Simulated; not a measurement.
# Ga3Cl, BLYP: a self-consistent calculation at fixed positions

Program: an electronic-structure code (development build), plane waves with its own PAW datasets. The cell is a known structure type with other elements put in, at an estimated volume. It was generated, and needn't be a real material.

## Input

Lengths are in Å, energies in eV and positions fractional. Keys for the starting density, mixing and convergence are left out.

```yaml
crystal:
  lattice:
    - [4.323835, 0.0, 0.0]
    - [0.0, 4.323835, 0.0]
    - [0.0, 0.0, 4.323835]
  atoms:
    - { symbol: Ga, position: [0.0, 0.5, 0.5] }
    - { symbol: Ga, position: [0.5, 0.0, 0.5] }
    - { symbol: Ga, position: [0.5, 0.5, 0.0] }
    - { symbol: Cl, position: [0.0, 0.0, 0.0] }
kpoints:
  mp_grid: { grid: [4, 4, 4], shift: [0.5, 0.5, 0.5] }
magnetization:
  spin_polarized: false
scf:
  occupations: { method: fermi_dirac }
  lower_state_search: "off"
hamiltonian:
  pseudopotentials: { kind: paw }
  xc: blyp
basis:
  ecutwfc: 420
```

## Result

- Free energy: -12463.4229 eV per cell, -3115.8557 eV per atom (its zero depends on the PAW datasets)
- Energy extrapolated to zero smearing: -12463.4147 eV per cell
- Valence electrons: 46
- k-points at the start of the run: 4
- Spin: not polarised

Electrons near each atom are the smooth valence density's integral over a sphere (radii in Å: Ga 1.40, Cl 1.28). The spheres may overlap, only waves up to 11 Å⁻¹ are summed, and the values aren't ionic charges.

| Atom | Electrons |
|---|---|
| Ga 1 | 11.76 |
| Ga 2 | 11.76 |
| Ga 3 | 11.76 |
| Cl 4 | 6.23 |

Long-wave Fourier components of the smooth valence density, as its integral over the cell times exp(-iG·r), in electrons:

| h k l | d, Å | Re | Im |
|---|---|---|---|
| 0 0 1 | 4.324 | -5.67 | 0.00 |
| 0 1 0 | 4.324 | -5.67 | 0.00 |
| 1 0 0 | 4.324 | -5.67 | 0.00 |
| 0 1 1 | 3.057 | -5.45 | 0.00 |
| 0 1 -1 | 3.057 | -5.45 | 0.00 |
| 1 0 1 | 3.057 | -5.45 | 0.00 |
| 1 0 -1 | 3.057 | -5.45 | 0.00 |
| 1 1 0 | 3.057 | -5.45 | 0.00 |
| 1 -1 0 | 3.057 | -5.45 | 0.00 |
| 1 1 1 | 2.496 | 27.0 | 0.00 |
| 1 1 -1 | 2.496 | 27.0 | 0.00 |
| 1 -1 1 | 2.496 | 27.0 | 0.00 |
| 1 -1 -1 | 2.496 | 27.0 | 0.00 |
| 0 0 2 | 2.162 | 23.9 | 0.00 |

This state isn't known to be the ground state.
